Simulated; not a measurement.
# MnNbF6, a composed functional: a self-consistent calculation at fixed positions

Program: an electronic-structure code (development build), plane waves with its own PAW datasets. The cell is strained, with displaced atoms. It was generated, and needn't be a real material.

## Input

Lengths are in Å, energies in eV and positions fractional. Keys for the starting density, mixing and convergence are left out.

```yaml
crystal:
  lattice:
    - [5.36227, -0.045889, 0.023602]
    - [-2.720876, 4.700704, -0.002016]
    - [0.047531, -3.108432, 4.743798]
  atoms:
    - { symbol: Mn, position: [0.49891, 0.999082, 0.503307] }
    - { symbol: Nb, position: [0.997, 0.994182, 0.995283] }
    - { symbol: F, position: [0.346089, 0.488076, 0.243084] }
    - { symbol: F, position: [0.752538, 0.100493, 0.244485] }
    - { symbol: F, position: [0.145335, 0.904095, 0.238585] }
    - { symbol: F, position: [0.661279, 0.517291, 0.750247] }
    - { symbol: F, position: [0.238403, 0.892683, 0.753969] }
    - { symbol: F, position: [0.866223, 0.110915, 0.766169] }
kpoints:
  mp_grid: { grid: [4, 5, 4], shift: [0.0, 0.5, 0.0] }
magnetization:
  spin_polarized: false
scf:
  occupations: { method: gaussian, width: 0.1938 }
  lower_state_search: "off"
hamiltonian:
  pseudopotentials: { kind: paw }
  xc: { exchange: slater, correlation: pbe }
basis:
  ecutwfc: 420
```

## Result

- Free energy: -12919.0422 eV per cell, -1614.8803 eV per atom (its zero depends on the PAW datasets)
- Energy extrapolated to zero smearing: -12918.9425 eV per cell
- Valence electrons: 70
- k-points at the start of the run: 42
- Spin: not polarised

Electrons near each atom are the smooth valence density's integral over a sphere (radii in Å: Mn 1.40, Nb 1.40, F 0.96). The spheres may overlap, only waves up to 11 Å⁻¹ are summed, and the values aren't ionic charges.

| Atom | Electrons |
|---|---|
| Mn 1 | 14.38 |
| Nb 2 | 11.96 |
| F 3 | 6.66 |
| F 4 | 6.67 |
| F 5 | 6.68 |
| F 6 | 6.68 |
| F 7 | 6.69 |
| F 8 | 6.68 |

Long-wave Fourier components of the smooth valence density, as the integral over the cell of the density times exp(-iG·r), in electrons:

| h k l | d, Å | Re | Im |
|---|---|---|---|
| 0 0 1 | 4.750 | -1.40 | 0.50 |
| 1 -1 0 | 4.444 | -2.05 | -0.25 |
| 0 1 -1 | 4.438 | -1.16 | 0.04 |
| 1 0 0 | 4.405 | -1.57 | -0.04 |
| 1 -1 1 | 3.925 | 27.4 | 0.17 |
| 0 1 0 | 3.918 | 27.2 | 0.32 |
| 1 0 -1 | 3.858 | 27.6 | -0.71 |
| 1 0 1 | 2.834 | 10.3 | 0.92 |
| 1 -1 -1 | 2.829 | 9.81 | 0.39 |
| 0 1 -2 | 2.828 | 9.38 | -0.21 |
| 1 -2 1 | 2.716 | 2.11 | -1.05 |
| 2 -1 0 | 2.681 | 2.63 | -0.13 |
| 1 1 -1 | 2.676 | 2.24 | 0.47 |
| 1 -1 2 | 2.441 | -5.58 | 0.54 |

This state isn't known to be the ground state. Spin polarisation was switched off, and a magnetic state may lie much lower.
